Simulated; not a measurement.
# I2Cd4As6, a composed functional: a self-consistent calculation at fixed positions

Program: an electronic-structure code (development build), plane waves with its own PAW datasets. The cell is strained, with displaced atoms. It was generated, and needn't be a real material.

## Input

Lengths are in Å, energies in eV and positions fractional. Keys for the starting density, mixing and convergence are left out.

```yaml
crystal:
  lattice:
    - [4.221533, 4.549968, 0.092888]
    - [4.183807, -4.516797, 0.059626]
    - [1.322971, -0.021316, -7.607304]
  atoms:
    - { symbol: I, position: [0.651227, 0.896295, 0.951411] }
    - { symbol: I, position: [0.878833, 0.640876, 0.467491] }
    - { symbol: Cd, position: [0.148041, 0.872921, 0.004189] }
    - { symbol: Cd, position: [0.850562, 0.133074, 0.50546] }
    - { symbol: Cd, position: [0.639497, 0.349712, 0.928215] }
    - { symbol: Cd, position: [0.363856, 0.630699, 0.424602] }
    - { symbol: As, position: [0.182214, 0.078339, 0.687494] }
    - { symbol: As, position: [0.089854, 0.179738, 0.159566] }
    - { symbol: As, position: [0.061743, 0.45509, 0.974436] }
    - { symbol: As, position: [0.459622, 0.046984, 0.456222] }
    - { symbol: As, position: [0.40305, 0.36632, 0.233091] }
    - { symbol: As, position: [0.337068, 0.412035, 0.762122] }
kpoints:
  mp_grid: { grid: [3, 3, 3], shift: [0.0, 0.0, 0.0] }
magnetization:
  spin_polarized: false
scf:
  occupations: { method: gaussian, width: 0.0768 }
  lower_state_search: "off"
hamiltonian:
  pseudopotentials: { kind: paw }
  xc:
    exchange: { pbe: { weight: 1.0, kappa: 0.561, mu: 0.1019 } }
    correlation: pbesol
basis:
  ecutwfc: 420
```

## Result

- Free energy: -76274.8765 eV per cell, -6356.2397 eV per atom (its zero depends on the PAW datasets)
- Energy extrapolated to zero smearing: -76274.8765 eV per cell
- Valence electrons: 204
- k-points at the start of the run: 14
- Spin: not polarised

Electrons near each atom are the smooth valence density's integral over a sphere (radii in Å: I 1.40, Cd 1.40, As 1.40). The spheres may overlap, only waves up to 11 Å⁻¹ are summed, and the values aren't ionic charges.

| Atom | Electrons |
|---|---|
| I 1 | 15.10 |
| I 2 | 15.08 |
| Cd 3 | 18.89 |
| Cd 4 | 18.76 |
| Cd 5 | 18.89 |
| Cd 6 | 18.89 |
| As 7 | 14.23 |
| As 8 | 14.56 |
| As 9 | 14.51 |
| As 10 | 14.15 |
| As 11 | 14.31 |
| As 12 | 14.36 |

Long-wave Fourier components of the smooth valence density, as its integral over the cell times exp(-iG·r), in electrons:

| h k l | d, Å | Re | Im |
|---|---|---|---|
| 0 0 1 | 7.630 | 4.81 | 0.91 |
| 1 0 0 | 6.153 | -1.48 | -24.4 |
| 0 1 0 | 6.097 | 1.31 | -24.6 |
| 1 0 1 | 5.067 | 3.07 | -4.52 |
| 0 1 1 | 5.062 | -1.29 | -2.28 |
| 1 0 -1 | 4.553 | 13.5 | -5.90 |
| 1 -1 0 | 4.533 | 12.7 | 3.42 |
| 0 1 -1 | 4.512 | -10.6 | -10.3 |
| 1 1 0 | 4.154 | 14.1 | 8.25 |
| 1 -1 -1 | 3.909 | -5.17 | -14.8 |
| 1 1 1 | 3.909 | -0.06 | -1.06 |
| 1 -1 1 | 3.885 | 10.0 | -15.7 |
| 0 0 2 | 3.815 | 55.2 | 24.7 |
| 1 1 -1 | 3.433 | 0.48 | 0.69 |

This state isn't known to be the ground state.
